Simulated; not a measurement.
# Pt2Zn2Sn2, PBE: a self-consistent calculation at fixed positions

Program: an electronic-structure code (development build), plane waves with its own PAW datasets. The cell is a known structure type with other elements put in, then strained and with its atoms displaced. It was generated, and needn't be a real material.

## Input

Lengths are in Å, energies in eV and positions fractional. Keys for the starting density, mixing and convergence are left out.

```yaml
crystal:
  lattice:
    - [2.258224, 3.888188, -0.002811]
    - [-2.224022, 3.868442, -0.033784]
    - [0.049807, -0.033977, 7.193549]
  atoms:
    - { symbol: Pt, position: [0.99245, 0.00784, 0.271487] }
    - { symbol: Pt, position: [0.989413, 0.063849, 0.740866] }
    - { symbol: Zn, position: [0.33644, 0.328175, 0.076109] }
    - { symbol: Zn, position: [0.713448, 0.658958, 0.550657] }
    - { symbol: Sn, position: [0.311673, 0.328865, 0.465277] }
    - { symbol: Sn, position: [0.725764, 0.655797, 0.973932] }
kpoints:
  mp_grid: { grid: [5, 5, 3], shift: [0.5, 0.0, 0.0] }
magnetization:
  spin_polarized: false
scf:
  occupations: { method: fermi_dirac, width: 0.0136 }
  lower_state_search: "off"
hamiltonian:
  pseudopotentials: { kind: paw }
  xc: pbe
basis:
  ecutwfc: 420
```

## Result

- Free energy: -43731.3970 eV per cell, -7288.5662 eV per atom (its zero depends on the PAW datasets)
- Energy extrapolated to zero smearing: -43731.3954 eV per cell
- Valence electrons: 88
- k-points at the start of the run: 38
- Spin: not polarised

Electrons near each atom are the smooth valence density's integral over a sphere (radii in Å: Pt 1.40, Zn 1.40, Sn 1.40). The spheres may overlap, only waves up to 11 Å⁻¹ are summed, and the values aren't ionic charges.

| Atom | Electrons |
|---|---|
| Pt 1 | 16.77 |
| Pt 2 | 16.77 |
| Zn 3 | 11.25 |
| Zn 4 | 11.30 |
| Sn 5 | 12.29 |
| Sn 6 | 12.22 |

Long-wave Fourier components of the smooth valence density, as its integral over the cell times exp(-iG·r), in electrons:

| h k l | d, Å | Re | Im |
|---|---|---|---|
| 0 0 1 | 7.193 | -3.69 | -2.17 |
| 1 0 0 | 3.896 | 14.2 | 3.24 |
| 1 1 0 | 3.878 | 0.82 | -2.10 |
| 0 1 0 | 3.866 | 5.61 | -6.73 |
| 0 0 2 | 3.596 | 5.34 | -4.12 |
| 1 0 1 | 3.436 | -12.3 | 3.75 |
| 0 1 -1 | 3.429 | 2.57 | 1.60 |
| 1 1 -1 | 3.427 | -13.4 | 0.66 |
| 1 0 -1 | 3.415 | 7.21 | -0.46 |
| 1 1 1 | 3.400 | 10.6 | 0.15 |
| 0 1 1 | 3.381 | -6.87 | 0.87 |
| 0 1 -2 | 2.655 | -29.1 | 1.13 |
| 1 0 2 | 2.652 | -26.3 | 6.15 |
| 1 1 -2 | 2.650 | -35.0 | -1.44 |

This state isn't known to be the ground state.
